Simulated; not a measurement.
# Si4Li4Ho4, r2SCAN: a self-consistent calculation at fixed positions

Program: an electronic-structure code (development build), plane waves with its own PAW datasets. The cell is a known structure type with other elements put in, at an estimated volume. It was generated, and needn't be a real material.

## Input

Lengths are in Å, energies in eV and positions fractional. Keys for the starting density, mixing and convergence are left out.

```yaml
crystal:
  lattice:
    - [6.650272, 0.0, 0.0]
    - [0.0, 4.100787, 0.0]
    - [0.0, 0.0, 7.311243]
  atoms:
    - { symbol: Si, position: [0.2804, 0.25, 0.3985] }
    - { symbol: Si, position: [0.2196, 0.75, 0.8985] }
    - { symbol: Si, position: [0.7804, 0.25, 0.1015] }
    - { symbol: Si, position: [0.7196, 0.75, 0.6015] }
    - { symbol: Li, position: [0.1567, 0.25, 0.0656] }
    - { symbol: Li, position: [0.3433, 0.75, 0.5656] }
    - { symbol: Li, position: [0.6567, 0.25, 0.4344] }
    - { symbol: Li, position: [0.8433, 0.75, 0.9344] }
    - { symbol: Ho, position: [0.0046, 0.25, 0.685] }
    - { symbol: Ho, position: [0.4954, 0.75, 0.185] }
    - { symbol: Ho, position: [0.5046, 0.25, 0.815] }
    - { symbol: Ho, position: [0.9954, 0.75, 0.315] }
kpoints:
  mp_grid: { grid: [3, 5, 3], shift: [0.0, 0.5, 0.5] }
magnetization:
  spin_polarized: false
scf:
  occupations: { method: gaussian, width: 0.0248 }
  lower_state_search: standard
hamiltonian:
  pseudopotentials: { kind: paw }
  xc: r2scan
basis:
  ecutwfc: 500
```

## Result

- Free energy: -48692.2554 eV per cell, -4057.6880 eV per atom (its zero depends on the PAW datasets)
- Energy extrapolated to zero smearing: -48692.2360 eV per cell
- Valence electrons: 112
- k-points at the start of the run: 23 (the crystal's symmetry wasn't imposed)
- Spin: not polarised

Electrons near each atom are the smooth valence density's integral over a sphere (radii in Å: Si 1.40, Li 1.40, Ho 1.40). The spheres may overlap, only waves up to 11 Å⁻¹ are summed, and the values aren't ionic charges.

| Atom | Electrons |
|---|---|
| Si 1 | 3.52 |
| Si 2 | 3.52 |
| Si 3 | 3.52 |
| Si 4 | 3.52 |
| Li 5 | 3.29 |
| Li 6 | 3.29 |
| Li 7 | 3.29 |
| Li 8 | 3.29 |
| Ho 9 | 19.03 |
| Ho 10 | 19.03 |
| Ho 11 | 19.03 |
| Ho 12 | 19.03 |

Long-wave Fourier components of the smooth valence density, as its integral over the cell times exp(-iG·r), in electrons:

| h k l | d, Å | Re | Im |
|---|---|---|---|
| 1 0 1 | 4.920 | -21.0 | 0.00 |
| 1 0 -1 | 4.920 | -21.0 | 0.00 |
| 0 0 2 | 3.656 | -33.9 | 0.00 |
| 0 1 1 | 3.577 | 47.8 | 0.00 |
| 0 1 -1 | 3.577 | -47.8 | 0.00 |
| 2 0 0 | 3.325 | 48.9 | 0.00 |
| 1 0 2 | 3.204 | -0.70 | 0.00 |
| 1 0 -2 | 3.204 | 0.70 | 0.00 |
| 1 1 1 | 3.150 | -1.20 | 0.00 |
| 1 1 -1 | 3.150 | -1.21 | 0.00 |
| 1 -1 1 | 3.150 | 1.20 | 0.00 |
| 1 -1 -1 | 3.150 | 1.20 | 0.00 |
| 2 0 1 | 3.027 | 1.13 | 0.00 |
| 2 0 -1 | 3.027 | -1.13 | 0.00 |

This state isn't known to be the ground state.
